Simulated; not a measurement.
# LuP, a composed functional: a self-consistent calculation at fixed positions

Program: an electronic-structure code (development build), plane waves with its own PAW datasets. The cell is a known structure type with other elements put in, then strained and with its atoms displaced. It was generated, and needn't be a real material.

## Input

Lengths are in Å, energies in eV and positions fractional. Keys for the starting density, mixing and convergence are left out.

```yaml
crystal:
  lattice:
    - [-0.007009, 2.751518, 2.773422]
    - [2.745994, -0.003458, 2.76987]
    - [2.729958, 2.731931, 0.012578]
  atoms:
    - { symbol: Lu, position: [0.013497, 0.016823, 0.977944] }
    - { symbol: P, position: [0.494116, 0.505357, 0.501741] }
kpoints:
  mp_grid: { grid: [6, 6, 6], shift: [0.5, 0.0, 0.5] }
magnetization:
  spin_polarized: false
scf:
  occupations: { method: fermi_dirac }
  lower_state_search: "off"
hamiltonian:
  pseudopotentials: { kind: paw }
  xc: { exchange: r2scan, correlation: pbe }
basis:
  ecutwfc: 500
```

## Result

- Free energy: -15504.5220 eV per cell, -7752.2610 eV per atom (its zero depends on the PAW datasets)
- Energy extrapolated to zero smearing: -15504.5201 eV per cell
- Valence electrons: 30
- k-points at the start of the run: 108
- Spin: not polarised

Electrons near each atom are the smooth valence density's integral over a sphere (radii in Å: Lu 1.40, P 1.39). The spheres may overlap, only waves up to 11 Å⁻¹ are summed, and the values aren't ionic charges.

| Atom | Electrons |
|---|---|
| Lu 1 | 22.89 |
| P 2 | 4.80 |

Long-wave Fourier components of the smooth valence density, as its integral over the cell times exp(-iG·r), in electrons:

| h k l | d, Å | Re | Im |
|---|---|---|---|
| 1 0 0 | 3.187 | 15.6 | -1.59 |
| 0 1 0 | 3.182 | 15.5 | -1.81 |
| 1 1 1 | 3.176 | 15.6 | -0.91 |
| 0 0 1 | 3.157 | 15.4 | 2.48 |
| 1 1 0 | 2.765 | 17.6 | -3.07 |
| 1 0 1 | 2.743 | 17.7 | 0.91 |
| 0 1 1 | 2.741 | 17.7 | 0.46 |
| 2 1 1 | 1.953 | 12.3 | -1.66 |
| 1 2 1 | 1.950 | 12.3 | -1.93 |
| 1 -1 0 | 1.947 | 12.4 | 0.27 |
| 1 0 -1 | 1.944 | 12.1 | -2.68 |
| 0 1 -1 | 1.942 | 12.0 | -2.95 |
| 1 1 2 | 1.931 | 12.2 | 1.04 |
| 2 2 1 | 1.668 | 9.99 | -2.43 |

This state isn't known to be the ground state.
